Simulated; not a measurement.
# CClH2, r2SCAN: a self-consistent calculation at fixed positions

Program: an electronic-structure code (development build), plane waves with its own PAW datasets. The system is an isolated atom, molecule or cluster in a periodic box.

## Input

Lengths are in Å, energies in eV and positions fractional. Keys for the starting density, mixing and convergence are left out.

```yaml
crystal:
  lattice:
    - [10.640321, 0.0, 0.0]
    - [0.0, 12.080239, 0.0]
    - [0.0, 0.0, 12.142054]
  atoms:
    - { symbol: C, position: [0.450303166, 0.492663848, 0.507109196], spin: 1.0 }
    - { symbol: Cl, position: [0.549696834, 0.589817433, 0.576655809] }
    - { symbol: H, position: [0.467288006, 0.497334444, 0.423344191] }
    - { symbol: H, position: [0.472882751, 0.410182567, 0.541190488] }
kpoints:
  mp_grid: { grid: [1, 1, 1], shift: [0.0, 0.0, 0.0] }
magnetization:
  spin_polarized: true
scf:
  occupations: { method: gaussian, width: 0.0484 }
hamiltonian:
  pseudopotentials: { kind: paw }
  xc: r2scan
basis:
  ecutwfc: 500
```

## Result

- Free energy: -1365.9204 eV per cell, -341.4801 eV per atom (its zero depends on the PAW datasets)
- Energy extrapolated to zero smearing: -1365.9204 eV per cell
- Valence electrons: 13
- k-points at the start of the run: 1
- Spin: collinear
- Total spin moment of the cell: about 1.0 μB

Electrons near each atom are the smooth valence density's integral over a sphere (radii in Å: C 1.06, Cl 1.28, H 0.66). The spheres may overlap, only waves up to 11 Å⁻¹ are summed, and the values aren't ionic charges. The spin moments are the program's own, from other spheres that don't overlap.

| Atom | Electrons | Spin moment, μB |
|---|---|---|
| C 1 | 4.10 | 0.16 |
| Cl 2 | 6.31 | 0.06 |
| H 3 | 0.95 | 0.00 |
| H 4 | 0.85 | 0.00 |

Long-wave Fourier components of the smooth valence density, as its integral over the cell times exp(-iG·r), in electrons:

| h k l | d, Å | Re | Im |
|---|---|---|---|
| 0 0 1 | 12.142 | -11.6 | 3.14 |
| 0 1 0 | 12.080 | -11.3 | 2.97 |
| 1 0 0 | 10.640 | -11.8 | 0.52 |
| 0 1 1 | 8.564 | 8.63 | -4.96 |
| 0 1 -1 | 8.564 | 11.6 | 0.06 |
| 1 0 1 | 8.002 | 9.62 | -3.10 |
| 1 0 -1 | 8.002 | 11.4 | 2.53 |
| 1 1 0 | 7.985 | 9.07 | -2.85 |
| 1 -1 0 | 7.985 | 11.4 | 2.43 |
| 1 1 1 | 6.671 | -6.10 | 3.98 |
| 1 1 -1 | 6.671 | -10.2 | 0.42 |
| 1 -1 1 | 6.671 | -10.8 | 0.57 |
| 1 -1 -1 | 6.671 | -9.59 | -4.86 |
| 0 0 2 | 6.071 | 8.10 | -4.90 |

This state isn't known to be the ground state.
